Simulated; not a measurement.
# Cr2O2Cl2, r2SCAN: a self-consistent calculation at fixed positions

Program: an electronic-structure code (development build), plane waves with its own PAW datasets. The cell is a known structure type with other elements put in, then strained and with its atoms displaced. It was generated, and needn't be a real material.

## Input

Lengths are in Å, energies in eV and positions fractional. Keys for the starting density, mixing and convergence are left out.

```yaml
crystal:
  lattice:
    - [3.613065, -0.032869, -0.001399]
    - [-0.0275, 3.167557, 0.00496]
    - [-0.003028, 0.012831, 7.872894]
  atoms:
    - { symbol: Cr, position: [0.246662, 0.219645, 0.110147] }
    - { symbol: Cr, position: [0.769262, 0.729039, 0.907171] }
    - { symbol: O, position: [0.269074, 0.758201, 0.956892] }
    - { symbol: O, position: [0.742385, 0.234893, 0.033773] }
    - { symbol: Cl, position: [0.269534, 0.780184, 0.323002] }
    - { symbol: Cl, position: [0.74993, 0.257176, 0.682159] }
kpoints:
  mp_grid: { grid: [5, 6, 3], shift: [0.0, 0.5, 0.5] }
magnetization:
  spin_polarized: false
scf:
  occupations: { method: fermi_dirac }
  lower_state_search: "off"
hamiltonian:
  pseudopotentials: { kind: paw }
  xc: r2scan
basis:
  ecutwfc: 500
```

## Result

- Free energy: -10071.5143 eV per cell, -1678.5857 eV per atom (its zero depends on the PAW datasets)
- Energy extrapolated to zero smearing: -10071.3571 eV per cell
- Valence electrons: 54
- k-points at the start of the run: 45
- Spin: not polarised

Electrons near each atom are the smooth valence density's integral over a sphere (radii in Å: Cr 1.40, O 0.95, Cl 1.28). The spheres may overlap, only waves up to 11 Å⁻¹ are summed, and the values aren't ionic charges.

| Atom | Electrons |
|---|---|
| Cr 1 | 14.32 |
| Cr 2 | 14.70 |
| O 3 | 5.88 |
| O 4 | 5.91 |
| Cl 5 | 6.31 |
| Cl 6 | 6.26 |

Long-wave Fourier components of the smooth valence density, as its integral over the cell times exp(-iG·r), in electrons:

| h k l | d, Å | Re | Im |
|---|---|---|---|
| 0 0 1 | 7.873 | 26.5 | -0.69 |
| 0 0 2 | 3.936 | 9.17 | 0.00 |
| 1 0 0 | 3.613 | 0.11 | -0.06 |
| 1 0 -1 | 3.284 | 17.0 | -0.11 |
| 1 0 1 | 3.283 | -15.9 | 1.58 |
| 0 1 0 | 3.167 | 1.81 | 0.04 |
| 0 1 1 | 2.942 | -5.96 | -2.00 |
| 0 1 -1 | 2.935 | 7.48 | 3.09 |
| 1 0 -2 | 2.663 | 8.21 | 1.55 |
| 1 0 2 | 2.661 | -8.09 | 2.20 |
| 0 0 3 | 2.624 | 5.92 | 1.18 |
| 0 1 2 | 2.471 | -22.3 | -0.46 |
| 0 1 -2 | 2.464 | 22.6 | 3.70 |
| 1 -1 0 | 2.403 | 3.27 | -3.22 |

This state isn't known to be the ground state.
